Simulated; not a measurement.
# O4Na6Ag2, r2SCAN: a self-consistent calculation at fixed positions

Program: an electronic-structure code (development build), plane waves with its own PAW datasets. The cell matches entry 1509475 of the Crystallography Open Database, at 0.996 times its volume per atom.

## Input

Lengths are in Å, energies in eV and positions fractional. Keys for the starting density, mixing and convergence are left out.

```yaml
crystal:
  lattice:
    - [-2.7281938, 5.4563876, 2.95941359]
    - [2.7281938, -5.4563876, 2.95941359]
    - [2.7281938, 5.4563876, -2.95941359]
  atoms:
    - { symbol: O, position: [0.1344, 0.2735, 0.4079] }
    - { symbol: O, position: [0.8656, 0.7265, 0.5921] }
    - { symbol: O, position: [0.3656, 0.7735, 0.1391] }
    - { symbol: O, position: [0.6344, 0.2265, 0.8609] }
    - { symbol: Na, position: [0.25, 0.75, 0.5] }
    - { symbol: Na, position: [0.75, 0.25, 0.5] }
    - { symbol: Ag, position: [0.0, 0.0, 0.0] }
    - { symbol: Ag, position: [0.5, 0.5, 0.0] }
    - { symbol: Na, position: [0.4905, 0.25, 0.2405] }
    - { symbol: Na, position: [0.0095, 0.25, 0.7595] }
    - { symbol: Na, position: [0.5095, 0.75, 0.7595] }
    - { symbol: Na, position: [0.9905, 0.75, 0.2405] }
kpoints:
  mp_grid: { grid: [4, 5, 4], shift: [0.5, 0.0, 0.5] }
magnetization:
  spin_polarized: false
scf:
  occupations: { method: fermi_dirac }
  lower_state_search: "off"
hamiltonian:
  pseudopotentials: { kind: paw }
  xc: r2scan
basis:
  ecutwfc: 500
```

## Result

- Free energy: -26417.4353 eV per cell, -2201.4529 eV per atom (its zero depends on the PAW datasets)
- Energy extrapolated to zero smearing: -26417.4353 eV per cell
- Valence electrons: 116
- k-points at the start of the run: 40
- Spin: not polarised

Electrons near each atom are the smooth valence density's integral over a sphere (radii in Å: O 0.95, Na 1.40, Ag 1.40). The spheres may overlap, only waves up to 11 Å⁻¹ are summed, and the values aren't ionic charges.

| Atom | Electrons |
|---|---|
| O 1 | 5.62 |
| O 2 | 5.62 |
| O 3 | 5.62 |
| O 4 | 5.62 |
| Na 5 | 8.42 |
| Na 6 | 8.42 |
| Ag 7 | 18.20 |
| Ag 8 | 18.20 |
| Na 9 | 8.45 |
| Na 10 | 8.45 |
| Na 11 | 8.45 |
| Na 12 | 8.45 |

Long-wave Fourier components of the smooth valence density, as its integral over the cell times exp(-iG·r), in electrons:

| h k l | d, Å | Re | Im |
|---|---|---|---|
| 1 -1 1 | 5.456 | 14.8 | 0.00 |
| 0 0 1 | 4.880 | 16.2 | 0.00 |
| 1 -1 0 | 4.880 | 16.2 | 0.00 |
| 0 1 -2 | 3.232 | -19.0 | 0.00 |
| 1 0 1 | 3.232 | -19.0 | 0.00 |
| 1 -2 1 | 3.232 | 19.0 | 0.00 |
| 2 -1 0 | 3.232 | 19.0 | 0.00 |
| 1 -1 2 | 3.027 | 9.53 | 0.00 |
| 2 -2 1 | 3.027 | 9.53 | 0.00 |
| 1 1 -1 | 2.959 | 3.14 | 0.00 |
| 1 -1 -1 | 2.728 | 45.8 | 0.00 |
| 2 -2 2 | 2.728 | 44.7 | 0.00 |
| 0 2 -2 | 2.601 | 32.8 | 0.00 |
| 2 0 0 | 2.601 | 32.8 | 0.00 |

This state isn't known to be the ground state.
